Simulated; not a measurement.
# Ni2Se4, a composed functional +U: a self-consistent calculation at fixed positions

Program: an electronic-structure code (development build), plane waves with its own PAW datasets. The cell is a known structure type with other elements put in, at an estimated volume. It was generated, and needn't be a real material.

## Input

Lengths are in Å, energies in eV and positions fractional. Keys for the starting density, mixing and convergence are left out.

```yaml
crystal:
  lattice:
    - [4.843068, 0.0, 0.0]
    - [0.0, 5.861562, 0.0]
    - [0.0, 0.0, 3.671817]
  atoms:
    - { symbol: Ni, position: [0.0, 0.0, 0.0] }
    - { symbol: Ni, position: [0.5, 0.5, 0.5] }
    - { symbol: Se, position: [0.2181, 0.3676, 0.0] }
    - { symbol: Se, position: [0.7819, 0.6324, 0.0] }
    - { symbol: Se, position: [0.7181, 0.1324, 0.5] }
    - { symbol: Se, position: [0.2819, 0.8676, 0.5] }
kpoints:
  mp_grid: { grid: [4, 3, 5], shift: [0.5, 0.5, 0.0] }
magnetization:
  spin_polarized: false
scf:
  occupations: { method: gaussian, width: 0.0778 }
  lower_state_search: "off"
hamiltonian:
  pseudopotentials: { kind: paw }
  xc: { exchange: { pbe: 0.42, b88: 0.58 }, correlation: lda }
  hubbard:
    projectors: all-electron-ortho-atomic
    sites: [{ species: Ni, l: d, u_eff: 3.09 }]
basis:
  ecutwfc: 420
```

## Result

- Free energy: -33802.5833 eV per cell, -5633.7639 eV per atom (its zero depends on the PAW datasets)
- Energy extrapolated to zero smearing: -33802.5815 eV per cell
- Valence electrons: 100
- k-points at the start of the run: 12
- Spin: not polarised

Electrons near each atom are the smooth valence density's integral over a sphere (radii in Å: Ni 1.38, Se 1.40). The spheres may overlap, only waves up to 11 Å⁻¹ are summed, and the values aren't ionic charges.

| Atom | Electrons |
|---|---|
| Ni 1 | 18.03 |
| Ni 2 | 18.03 |
| Se 3 | 15.07 |
| Se 4 | 15.07 |
| Se 5 | 15.07 |
| Se 6 | 15.07 |

Eigenvalues of the Hubbard occupation matrices (for one spin):

- Ni 1 3d: 0.78 0.79 0.96 0.96 0.97
- Ni 2 3d: 0.78 0.79 0.96 0.96 0.97

Long-wave Fourier components of the smooth valence density, as its integral over the cell times exp(-iG·r), in electrons:

| h k l | d, Å | Re | Im |
|---|---|---|---|
| 1 1 0 | 3.733 | 23.3 | 0.00 |
| 1 -1 0 | 3.733 | 23.3 | 0.00 |
| 0 1 1 | 3.112 | -2.05 | 0.00 |
| 0 1 -1 | 3.112 | -2.05 | 0.00 |
| 0 2 0 | 2.931 | 23.1 | 0.00 |
| 1 0 1 | 2.926 | 35.6 | 0.00 |
| 1 0 -1 | 2.926 | 35.6 | 0.00 |
| 1 1 1 | 2.618 | -28.6 | 0.00 |
| 1 1 -1 | 2.618 | -28.6 | 0.00 |
| 1 -1 1 | 2.618 | 28.6 | 0.00 |
| 1 -1 -1 | 2.618 | 28.6 | 0.00 |
| 1 2 0 | 2.507 | 37.4 | 0.00 |
| 1 -2 0 | 2.507 | -37.4 | 0.00 |
| 2 0 0 | 2.421 | -10.2 | 0.00 |

This state isn't known to be the ground state.
